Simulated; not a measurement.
# Ga4O5FK, r2SCAN with spin-orbit coupling: a self-consistent calculation at fixed positions

Program: an electronic-structure code (development build), plane waves with its own PAW datasets. The cell is a known structure type with other elements put in, then strained and with its atoms displaced. It was generated, and needn't be a real material.

## Input

Lengths are in Å, energies in eV and positions fractional. Keys for the starting density, mixing and convergence are left out.

```yaml
crystal:
  lattice:
    - [4.02376, 0.05246, -0.137942]
    - [0.05246, 4.070876, -0.040922]
    - [-0.278108, -0.082503, 8.268981]
  atoms:
    - { symbol: Ga, position: [0.505085, 0.002246, 0.99821] }
    - { symbol: Ga, position: [0.998633, 0.5012, 0.003562] }
    - { symbol: O, position: [0.003419, 0.992443, 0.99652] }
    - { symbol: Ga, position: [0.475928, 0.48642, 0.228161] }
    - { symbol: Ga, position: [0.509763, 0.502336, 0.765802] }
    - { symbol: F, position: [0.479451, 0.501147, 0.494982] }
    - { symbol: O, position: [0.990147, 0.485606, 0.256704] }
    - { symbol: O, position: [0.51522, 0.987324, 0.255411] }
    - { symbol: O, position: [0.006778, 0.488684, 0.746141] }
    - { symbol: O, position: [0.508575, 0.002384, 0.739152] }
    - { symbol: K, position: [0.993822, 0.019203, 0.501567] }
kpoints:
  mp_grid: { grid: [5, 5, 2], shift: [0.5, 0.5, 0.5] }
magnetization:
  noncollinear: true
  spin_orbit: true
scf:
  occupations: { method: fermi_dirac, width: 0.0441 }
hamiltonian:
  pseudopotentials: { kind: paw_fr }
  xc: r2scan
basis:
  ecutwfc: 500
```

## Result

- Free energy: -20345.3354 eV per cell, -1849.5759 eV per atom (its zero depends on the PAW datasets)
- Energy extrapolated to zero smearing: -20345.3354 eV per cell
- Valence electrons: 98
- k-points at the start of the run: 25
- Spin: spinor wavefunctions, with every site's spin moment under 0.01 μB

Electrons near each atom are the smooth valence density's integral over a sphere (radii in Å: Ga 1.40, O 0.95, F 0.96, K 1.40). The spheres may overlap, only waves up to 11 Å⁻¹ are summed, and the values aren't ionic charges.

| Atom | Electrons |
|---|---|
| Ga 1 | 12.24 |
| Ga 2 | 12.29 |
| O 3 | 5.75 |
| Ga 4 | 12.28 |
| Ga 5 | 12.24 |
| F 6 | 6.71 |
| O 7 | 5.64 |
| O 8 | 5.62 |
| O 9 | 5.64 |
| O 10 | 5.62 |
| K 11 | 7.87 |

Long-wave Fourier components of the smooth valence density, as its integral over the cell times exp(-iG·r), in electrons:

| h k l | d, Å | Re | Im |
|---|---|---|---|
| 0 0 1 | 8.254 | 16.9 | -0.10 |
| 0 0 2 | 4.127 | -2.48 | -0.67 |
| 0 1 0 | 4.069 | -15.0 | -1.76 |
| 1 0 0 | 4.016 | -14.7 | -0.30 |
| 1 0 -1 | 3.711 | 4.16 | 0.75 |
| 0 1 -1 | 3.677 | 3.06 | 0.14 |
| 0 1 1 | 3.623 | 1.89 | 1.34 |
| 1 0 1 | 3.519 | 1.42 | 0.55 |
| 1 0 -2 | 2.980 | 21.4 | -0.49 |
| 0 1 -2 | 2.925 | 21.0 | 0.06 |
| 1 1 0 | 2.895 | -3.03 | 1.77 |
| 0 1 2 | 2.871 | 20.2 | 1.14 |
| 1 -1 0 | 2.823 | -2.73 | 2.88 |
| 1 1 -1 | 2.786 | -22.0 | 0.20 |

This state isn't known to be the ground state.
